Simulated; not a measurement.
# Pb2Ti2O6, r2SCAN +U: a self-consistent calculation at fixed positions

Program: an electronic-structure code (development build), plane waves with its own PAW datasets. The cell matches entry 9011193 of the Crystallography Open Database, at 1.034 times its volume per atom.

## Input

Lengths are in Å, energies in eV and positions fractional. Keys for the starting density, mixing and convergence are left out.

```yaml
crystal:
  lattice:
    - [4.01412817, 4.01412817, 0.0]
    - [0.0, 4.01412817, 4.01412817]
    - [4.01412817, 0.0, 4.01412817]
  atoms:
    - { symbol: Pb, position: [0.0, 0.0, 0.0] }
    - { symbol: Pb, position: [0.5, 0.5, 0.5] }
    - { symbol: Ti, position: [0.25, 0.25, 0.25] }
    - { symbol: Ti, position: [0.75, 0.75, 0.75] }
    - { symbol: O, position: [0.0, 0.5, 0.5] }
    - { symbol: O, position: [0.5, 0.0, 0.0] }
    - { symbol: O, position: [0.0, 0.0, 0.5] }
    - { symbol: O, position: [0.5, 0.5, 0.0] }
    - { symbol: O, position: [0.0, 0.5, 0.0] }
    - { symbol: O, position: [0.5, 0.0, 0.5] }
kpoints:
  mp_grid: { grid: [4, 4, 4], shift: [0.0, 0.0, 0.0] }
magnetization:
  spin_polarized: true
scf:
  occupations: { method: fermi_dirac }
hamiltonian:
  pseudopotentials: { kind: paw }
  xc: r2scan
  hubbard:
    projectors: all-electron-ortho-atomic
    sites: [{ species: Ti, l: d, u: 7.43, j: 0.45 }]
basis:
  ecutwfc: 500
```

## Result

- Free energy: -32260.2336 eV per cell, -3226.0234 eV per atom (its zero depends on the PAW datasets)
- Energy extrapolated to zero smearing: -32260.2336 eV per cell
- Valence electrons: 88
- k-points at the start of the run: 8
- Spin: collinear, with every site's spin moment under 0.01 μB

Electrons near each atom are the smooth valence density's integral over a sphere (radii in Å: Pb 1.40, Ti 1.40, O 0.95). The spheres may overlap, only waves up to 11 Å⁻¹ are summed, and the values aren't ionic charges.

| Atom | Electrons |
|---|---|
| Pb 1 | 11.74 |
| Pb 2 | 11.74 |
| Ti 3 | 11.35 |
| Ti 4 | 11.35 |
| O 5 | 5.73 |
| O 6 | 5.73 |
| O 7 | 5.73 |
| O 8 | 5.73 |
| O 9 | 5.73 |
| O 10 | 5.73 |

Long-wave Fourier components of the smooth valence density, as its integral over the cell times exp(-iG·r), in electrons:

| h k l | d, Å | Re | Im |
|---|---|---|---|
| 0 1 1 | 4.014 | -8.45 | 0.00 |
| 1 0 1 | 4.014 | -8.45 | 0.00 |
| 1 1 0 | 4.014 | -8.45 | 0.00 |
| 1 2 1 | 2.838 | 18.6 | 0.00 |
| 2 1 1 | 2.838 | 18.6 | 0.00 |
| 0 1 -1 | 2.838 | 18.6 | 0.00 |
| 1 0 -1 | 2.838 | 18.6 | 0.00 |
| 1 1 2 | 2.838 | 18.6 | 0.00 |
| 1 -1 0 | 2.838 | 18.6 | 0.00 |
| 0 0 2 | 2.318 | 21.8 | 0.00 |
| 0 2 0 | 2.318 | 21.8 | 0.00 |
| 2 0 0 | 2.318 | 21.8 | 0.00 |
| 2 2 2 | 2.318 | 21.8 | 0.00 |
| 0 2 2 | 2.007 | 36.6 | 0.00 |

This state isn't known to be the ground state.
